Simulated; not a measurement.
# Ni3Sn, PBE: a self-consistent calculation at fixed positions

Program: an electronic-structure code (development build), plane waves with its own PAW datasets. The cell is a known structure type with other elements put in, at an estimated volume. It was generated, and needn't be a real material.

## Input

Lengths are in Å, energies in eV and positions fractional. Keys for the starting density, mixing and convergence are left out.

```yaml
crystal:
  lattice:
    - [3.906923, 0.0, 0.0]
    - [0.0, 3.906923, 0.0]
    - [0.0, 0.0, 3.906923]
  atoms:
    - { symbol: Ni, position: [0.0, 0.5, 0.5] }
    - { symbol: Ni, position: [0.5, 0.0, 0.5] }
    - { symbol: Ni, position: [0.5, 0.5, 0.0] }
    - { symbol: Sn, position: [0.0, 0.0, 0.0] }
kpoints:
  mp_grid: { grid: [5, 5, 5], shift: [0.5, 0.5, 0.5] }
magnetization:
  spin_polarized: false
scf:
  occupations: { method: fermi_dirac }
  lower_state_search: "off"
hamiltonian:
  pseudopotentials: { kind: paw }
  xc: pbe
basis:
  ecutwfc: 420
```

## Result

- Free energy: -23543.6814 eV per cell, -5885.9203 eV per atom (its zero depends on the PAW datasets)
- Energy extrapolated to zero smearing: -23543.6331 eV per cell
- Valence electrons: 68
- k-points at the start of the run: 10
- Spin: not polarised

Electrons near each atom are the smooth valence density's integral over a sphere (radii in Å: Ni 1.38, Sn 1.40). The spheres may overlap, only waves up to 11 Å⁻¹ are summed, and the values aren't ionic charges.

| Atom | Electrons |
|---|---|
| Ni 1 | 17.46 |
| Ni 2 | 17.46 |
| Ni 3 | 17.46 |
| Sn 4 | 12.30 |

Long-wave Fourier components of the smooth valence density, as its integral over the cell times exp(-iG·r), in electrons:

| h k l | d, Å | Re | Im |
|---|---|---|---|
| 0 0 1 | 3.907 | -5.30 | 0.00 |
| 0 1 0 | 3.907 | -5.30 | 0.00 |
| 1 0 0 | 3.907 | -5.30 | 0.00 |
| 0 1 1 | 2.763 | -5.48 | 0.00 |
| 0 1 -1 | 2.763 | -5.48 | 0.00 |
| 1 0 1 | 2.763 | -5.48 | 0.00 |
| 1 0 -1 | 2.763 | -5.48 | 0.00 |
| 1 1 0 | 2.763 | -5.48 | 0.00 |
| 1 -1 0 | 2.763 | -5.48 | 0.00 |
| 1 1 1 | 2.256 | 40.5 | 0.00 |
| 1 1 -1 | 2.256 | 40.5 | 0.00 |
| 1 -1 1 | 2.256 | 40.5 | 0.00 |
| 1 -1 -1 | 2.256 | 40.5 | 0.00 |
| 0 0 2 | 1.954 | 35.9 | 0.00 |

This state isn't known to be the ground state.
